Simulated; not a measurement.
# Ca3Co2O8, r2SCAN: a self-consistent calculation at fixed positions

Program: an electronic-structure code (development build), plane waves with its own PAW datasets. The cell is a known structure type with other elements put in, at an estimated volume. It was generated, and needn't be a real material.

## Input

Lengths are in Å, energies in eV and positions fractional. Keys for the starting density, mixing and convergence are left out.

```yaml
crystal:
  lattice:
    - [0.0, 5.4321184, 0.0]
    - [4.8351789, -2.7160597, 0.0]
    - [-1.63086779, 2.7160597, -6.30268576]
  atoms:
    - { symbol: Ca, position: [0.0, 0.0, 0.0] }
    - { symbol: Ca, position: [0.7997, 0.1992, 0.5998] }
    - { symbol: Ca, position: [0.2003, 0.8008, 0.4002] }
    - { symbol: Co, position: [0.5926, 0.4032, 0.218] }
    - { symbol: Co, position: [0.4074, 0.5968, 0.782] }
    - { symbol: O, position: [0.734, 0.761, 0.293] }
    - { symbol: O, position: [0.266, 0.239, 0.707] }
    - { symbol: O, position: [0.674, 0.306, 0.958] }
    - { symbol: O, position: [0.326, 0.694, 0.042] }
    - { symbol: O, position: [0.7867, 0.7296, 0.6942] }
    - { symbol: O, position: [0.7513, 0.2704, 0.3058] }
    - { symbol: O, position: [0.2133, 0.2704, 0.3058] }
    - { symbol: O, position: [0.2487, 0.7296, 0.6942] }
kpoints:
  mp_grid: { grid: [4, 4, 3], shift: [0.0, 0.0, 0.5] }
magnetization:
  spin_polarized: false
scf:
  occupations: { method: gaussian, width: 0.2814 }
  lower_state_search: "off"
hamiltonian:
  pseudopotentials: { kind: paw }
  xc: r2scan
basis:
  ecutwfc: 500
```

## Result

- Free energy: -20280.2215 eV per cell, -1560.0170 eV per atom (its zero depends on the PAW datasets)
- Energy extrapolated to zero smearing: -20280.2038 eV per cell
- Valence electrons: 112
- k-points at the start of the run: 26
- Spin: not polarised

Electrons near each atom are the smooth valence density's integral over a sphere (radii in Å: Ca 1.40, Co 1.39, O 0.95). The spheres may overlap, only waves up to 11 Å⁻¹ are summed, and the values aren't ionic charges.

| Atom | Electrons |
|---|---|
| Ca 1 | 8.39 |
| Ca 2 | 8.41 |
| Ca 3 | 8.41 |
| Co 4 | 19.02 |
| Co 5 | 19.02 |
| O 6 | 5.70 |
| O 7 | 5.70 |
| O 8 | 5.70 |
| O 9 | 5.70 |
| O 10 | 5.66 |
| O 11 | 5.66 |
| O 12 | 5.66 |
| O 13 | 5.66 |

Long-wave Fourier components of the smooth valence density, as its integral over the cell times exp(-iG·r), in electrons:

| h k l | d, Å | Re | Im |
|---|---|---|---|
| 0 0 1 | 6.303 | 1.17 | 0.00 |
| 0 1 0 | 4.681 | -17.5 | 0.00 |
| 1 0 0 | 4.596 | -15.7 | 0.00 |
| 1 -1 1 | 4.596 | -15.7 | 0.00 |
| 0 1 -1 | 4.310 | 11.0 | 0.00 |
| 1 0 1 | 4.232 | 8.84 | 0.00 |
| 1 -1 0 | 4.232 | 8.84 | 0.00 |
| 0 1 1 | 3.375 | -17.7 | 0.00 |
| 1 0 -1 | 3.348 | -20.3 | 0.00 |
| 1 -1 2 | 3.348 | -20.3 | 0.00 |
| 0 0 2 | 3.151 | -27.8 | 0.00 |
| 0 1 -2 | 2.983 | 28.1 | 0.00 |
| 1 0 2 | 2.953 | 27.5 | 0.00 |
| 1 -1 -1 | 2.953 | 27.5 | 0.00 |

This state isn't known to be the ground state.
